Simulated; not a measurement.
# Sb4Co4Sm2, r2SCAN: a self-consistent calculation at fixed positions

Program: an electronic-structure code (development build), plane waves with its own PAW datasets. The cell is a known structure type with other elements put in, at an estimated volume. It was generated, and needn't be a real material.

## Input

Lengths are in Å, energies in eV and positions fractional. Keys for the starting density, mixing and convergence are left out.

```yaml
crystal:
  lattice:
    - [4.24194274, 4.24194274, 0.0]
    - [-4.24194274, 4.24194274, 0.0]
    - [2.12097137, 2.12097137, -4.88206638]
  atoms:
    - { symbol: Sb, position: [0.375, 0.0, 0.25] }
    - { symbol: Sb, position: [0.875, 0.5, 0.25] }
    - { symbol: Sb, position: [0.125, 0.5, 0.75] }
    - { symbol: Sb, position: [0.625, 0.0, 0.75] }
    - { symbol: Co, position: [0.0, 0.75, 0.5], spin: 3.0 }
    - { symbol: Co, position: [0.5, 0.25, 0.5], spin: 3.0 }
    - { symbol: Co, position: [0.0, 0.25, 0.5], spin: 3.0 }
    - { symbol: Co, position: [0.5, 0.75, 0.5], spin: 3.0 }
    - { symbol: Sm, position: [0.0, 0.0, 0.0], spin: 5.0 }
    - { symbol: Sm, position: [0.5, 0.5, 0.0], spin: 5.0 }
kpoints:
  mp_grid: { grid: [4, 3, 4], shift: [0.0, 0.0, 0.5] }
magnetization:
  spin_polarized: true
scf:
  occupations: { method: fermi_dirac }
hamiltonian:
  pseudopotentials: { kind: paw }
  xc: r2scan
basis:
  ecutwfc: 500
```

## Result

- Free energy: -63040.7324 eV per cell, -6304.0732 eV per atom (its zero depends on the PAW datasets)
- Energy extrapolated to zero smearing: -63040.5999 eV per cell
- Valence electrons: 160
- k-points at the start of the run: 24 (the crystal's symmetry wasn't imposed)
- Spin: collinear
- Total spin moment of the cell: about 14.6 μB

Electrons near each atom are the smooth valence density's integral over a sphere (radii in Å: Sb 1.40, Co 1.39, Sm 1.40). The spheres may overlap, only waves up to 11 Å⁻¹ are summed, and the values aren't ionic charges. The spin moments are the program's own, from other spheres that don't overlap.

| Atom | Electrons | Spin moment, μB |
|---|---|---|
| Sb 1 | 13.73 | -0.01 |
| Sb 2 | 13.73 | -0.01 |
| Sb 3 | 13.73 | -0.01 |
| Sb 4 | 13.73 | -0.01 |
| Co 5 | 17.06 | 0.92 |
| Co 6 | 17.06 | 0.93 |
| Co 7 | 17.06 | 0.92 |
| Co 8 | 17.06 | 0.93 |
| Sm 9 | 13.82 | 5.51 |
| Sm 10 | 13.82 | 5.51 |

Long-wave Fourier components of the smooth valence density, as its integral over the cell times exp(-iG·r), in electrons:

| h k l | d, Å | Re | Im |
|---|---|---|---|
| 0 0 1 | 4.882 | -35.9 | 0.00 |
| 1 1 0 | 3.891 | -8.65 | 0.00 |
| 1 1 1 | 3.891 | -8.65 | 0.00 |
| 1 -1 0 | 3.891 | -8.65 | 0.00 |
| 1 -1 1 | 3.891 | -8.65 | 0.00 |
| 0 2 0 | 2.999 | 2.14 | 0.00 |
| 2 0 1 | 2.999 | 2.14 | 0.00 |
| 1 1 2 | 2.582 | 36.8 | 0.00 |
| 1 1 -1 | 2.582 | 36.8 | 0.00 |
| 1 -1 2 | 2.582 | 36.8 | 0.00 |
| 1 -1 -1 | 2.582 | 36.8 | 0.00 |
| 0 2 1 | 2.556 | 60.8 | 0.00 |
| 0 2 -1 | 2.556 | 60.8 | 0.00 |
| 2 0 0 | 2.556 | 60.8 | 0.00 |

A later search on this cell and these settings reached a state 5.8 meV per atom lower, so the state above isn't the ground state. An open f shell has many self-consistent states, and a run often ends in a higher one.
